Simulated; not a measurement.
# Li3Au, HSE06: a self-consistent calculation at fixed positions

Program: an electronic-structure code (development build), plane waves with its own PAW datasets. The cell is a known structure type with other elements put in, then strained and with its atoms displaced. It was generated, and needn't be a real material.

## Input

Lengths are in Å, energies in eV and positions fractional. Keys for the starting density, mixing and convergence are left out.

```yaml
crystal:
  lattice:
    - [4.041246, 0.023856, -0.010526]
    - [0.023856, 3.950335, 0.037188]
    - [-0.010526, 0.037188, 3.920934]
  atoms:
    - { symbol: Li, position: [0.026763, 0.518071, 0.490766] }
    - { symbol: Li, position: [0.50222, 0.988058, 0.488685] }
    - { symbol: Li, position: [0.510031, 0.486123, 0.017946] }
    - { symbol: Au, position: [0.995972, 0.006537, 0.015906] }
kpoints:
  mp_grid: { grid: [3, 3, 3], shift: [0, 0, 0] }
magnetization:
  spin_polarized: false
scf:
  occupations: { method: gaussian, width: 0.1562 }
hamiltonian:
  pseudopotentials: { kind: paw }
  xc: hse06
basis:
  ecutwfc: 420
```

## Result

The hybrid ran on the mesh above. Its free energy and density were then corrected to a 5×5×5 mesh, by adding the change that a PBE run showed between the two meshes.

- Free energy: -13767.7217 eV per cell, -3441.9304 eV per atom (its zero depends on the PAW datasets)
- Valence electrons: 28
- k-points at the start of the run: 14
- Spin: not polarised

Electrons near each atom are the smooth valence density's integral over a sphere (radii in Å: Li 1.40, Au 1.40). The spheres may overlap, only waves up to 11 Å⁻¹ are summed, and the values aren't ionic charges.

| Atom | Electrons |
|---|---|
| Li 1 | 2.77 |
| Li 2 | 2.74 |
| Li 3 | 2.73 |
| Au 4 | 17.84 |

Long-wave Fourier components of the smooth valence density, as its integral over the cell times exp(-iG·r), in electrons:

| h k l | d, Å | Re | Im |
|---|---|---|---|
| 1 0 0 | 4.041 | 12.3 | 0.18 |
| 0 1 0 | 3.950 | 12.2 | -0.38 |
| 0 0 1 | 3.920 | 12.1 | -1.96 |
| 1 1 0 | 2.842 | 9.38 | 0.26 |
| 1 0 -1 | 2.821 | 9.19 | 1.55 |
| 0 1 1 | 2.809 | 9.08 | -1.87 |
| 1 -1 0 | 2.808 | 9.14 | 0.70 |
| 1 0 1 | 2.806 | 9.19 | -0.24 |
| 0 1 -1 | 2.756 | 9.00 | 0.01 |
| 1 1 1 | 2.312 | 13.4 | -1.30 |
| 1 -1 -1 | 2.302 | 13.3 | 0.95 |
| 1 1 -1 | 2.290 | 13.3 | 0.40 |
| 1 -1 1 | 2.264 | 13.2 | -0.72 |
| 2 0 0 | 2.021 | 11.6 | -0.37 |

This state isn't known to be the ground state.
